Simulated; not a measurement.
# SrCl2, r2SCAN: a self-consistent calculation at fixed positions

Program: an electronic-structure code (development build), plane waves with its own PAW datasets. The system is an isolated atom, molecule or cluster in a periodic box.

## Input

Lengths are in Å, energies in eV and positions fractional. Keys for the starting density, mixing and convergence are left out.

```yaml
crystal:
  lattice:
    - [14.591177, 0.0, 0.0]
    - [0.0, 14.591177, 0.0]
    - [0.0, 0.0, 14.591177]
  atoms:
    - { symbol: Sr, position: [0.5, 0.5, 0.5] }
    - { symbol: Cl, position: [0.5, 0.5, 0.693096065] }
    - { symbol: Cl, position: [0.5, 0.5, 0.306903935] }
kpoints:
  mp_grid: { grid: [1, 1, 1], shift: [0.0, 0.0, 0.0] }
magnetization:
  spin_polarized: false
scf:
  occupations: { method: fermi_dirac, width: 0.05 }
  lower_state_search: "off"
hamiltonian:
  pseudopotentials: { kind: paw }
  xc: r2scan
basis:
  ecutwfc: 500
```

## Result

- Free energy: -5727.0754 eV per cell, -1909.0251 eV per atom (its zero depends on the PAW datasets)
- Energy extrapolated to zero smearing: -5727.0754 eV per cell
- Valence electrons: 24
- k-points at the start of the run: 1
- Spin: not polarised

Electrons near each atom are the smooth valence density's integral over a sphere (radii in Å: Sr 1.40, Cl 1.28). The spheres may overlap, only waves up to 11 Å⁻¹ are summed, and the values aren't ionic charges.

| Atom | Electrons |
|---|---|
| Sr 1 | 7.91 |
| Cl 2 | 6.18 |
| Cl 3 | 6.18 |

Long-wave Fourier components of the smooth valence density, as its integral over the cell times exp(-iG·r), in electrons:

| h k l | d, Å | Re | Im |
|---|---|---|---|
| 0 0 1 | 14.591 | -13.7 | 0.00 |
| 0 1 0 | 14.591 | -23.2 | 0.00 |
| 1 0 0 | 14.591 | -23.2 | 0.00 |
| 0 1 1 | 10.318 | 13.3 | 0.00 |
| 0 1 -1 | 10.318 | 13.3 | 0.00 |
| 1 0 1 | 10.318 | 13.3 | 0.00 |
| 1 0 -1 | 10.318 | 13.3 | 0.00 |
| 1 1 0 | 10.318 | 22.5 | 0.00 |
| 1 -1 0 | 10.318 | 22.5 | 0.00 |
| 1 1 1 | 8.424 | -12.9 | 0.00 |
| 1 1 -1 | 8.424 | -12.9 | 0.00 |
| 1 -1 1 | 8.424 | -12.9 | 0.00 |
| 1 -1 -1 | 8.424 | -12.9 | 0.00 |
| 0 0 2 | 7.296 | -2.37 | 0.00 |

This state isn't known to be the ground state.
